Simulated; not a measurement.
# Pb4F2Cl4, a composed functional: a self-consistent calculation at fixed positions

Program: an electronic-structure code (development build), plane waves with its own PAW datasets. The cell is a known structure type with other elements put in, then strained and with its atoms displaced. It was generated, and needn't be a real material.

## Input

Lengths are in Å, energies in eV and positions fractional. Keys for the starting density, mixing and convergence are left out.

```yaml
crystal:
  lattice:
    - [-5.947455, -0.008205, -0.007235]
    - [-0.008205, -5.944562, 0.002144]
    - [0.012033, 2.969931, 6.514244]
  atoms:
    - { symbol: Pb, position: [0.781552, 0.907303, 0.289545] }
    - { symbol: Pb, position: [0.214418, 0.405576, 0.288614] }
    - { symbol: Pb, position: [0.779512, 0.608661, 0.703595] }
    - { symbol: Pb, position: [0.242063, 0.096919, 0.708787] }
    - { symbol: F, position: [0.986442, 0.262931, 0.50444] }
    - { symbol: F, position: [0.99015, 0.735557, 0.483949] }
    - { symbol: Cl, position: [0.505576, 0.249035, 0.517248] }
    - { symbol: Cl, position: [0.4965, 0.745203, 0.49683] }
    - { symbol: Cl, position: [0.802892, 0.243735, 0.987277] }
    - { symbol: Cl, position: [0.2336, 0.735302, 0.996723] }
kpoints:
  mp_grid: { grid: [3, 4, 3], shift: [0.0, 0.0, 0.0] }
magnetization:
  spin_polarized: false
scf:
  occupations: { method: fermi_dirac }
  lower_state_search: "off"
hamiltonian:
  pseudopotentials: { kind: paw }
  xc: { exchange: { pbe: 0.62, slater: 0.38 }, correlation: vwn5 }
basis:
  ecutwfc: 420
```

## Result

- Free energy: -53338.1348 eV per cell, -5333.8135 eV per atom (its zero depends on the PAW datasets)
- Energy extrapolated to zero smearing: -53338.0685 eV per cell
- Valence electrons: 98
- k-points at the start of the run: 19
- Spin: not polarised

Electrons near each atom are the smooth valence density's integral over a sphere (radii in Å: Pb 1.40, F 0.96, Cl 1.28). The spheres may overlap, only waves up to 11 Å⁻¹ are summed, and the values aren't ionic charges.

| Atom | Electrons |
|---|---|
| Pb 1 | 11.93 |
| Pb 2 | 11.93 |
| Pb 3 | 11.97 |
| Pb 4 | 12.00 |
| F 5 | 6.72 |
| F 6 | 6.73 |
| Cl 7 | 6.44 |
| Cl 8 | 6.45 |
| Cl 9 | 6.17 |
| Cl 10 | 6.16 |

Long-wave Fourier components of the smooth valence density, as its integral over the cell times exp(-iG·r), in electrons:

| h k l | d, Å | Re | Im |
|---|---|---|---|
| 0 0 1 | 6.515 | -25.1 | 0.51 |
| 1 0 0 | 5.947 | 11.5 | 0.59 |
| 0 1 0 | 5.410 | -0.96 | 0.48 |
| 0 1 -1 | 5.407 | -0.23 | -0.96 |
| 1 0 -1 | 4.398 | -1.86 | 0.97 |
| 1 0 1 | 4.387 | -1.87 | -4.12 |
| 1 1 -1 | 4.008 | -12.9 | 0.85 |
| 1 1 0 | 4.005 | -13.8 | 0.55 |
| 1 -1 0 | 3.999 | 9.76 | 1.34 |
| 1 -1 1 | 3.994 | 16.7 | 1.92 |
| 0 1 1 | 3.508 | 1.94 | 0.16 |
| 0 1 -2 | 3.506 | -0.36 | -0.34 |
| 0 0 2 | 3.258 | -0.96 | 0.11 |
| 1 1 -2 | 3.025 | 33.9 | -3.34 |

This state isn't known to be the ground state.
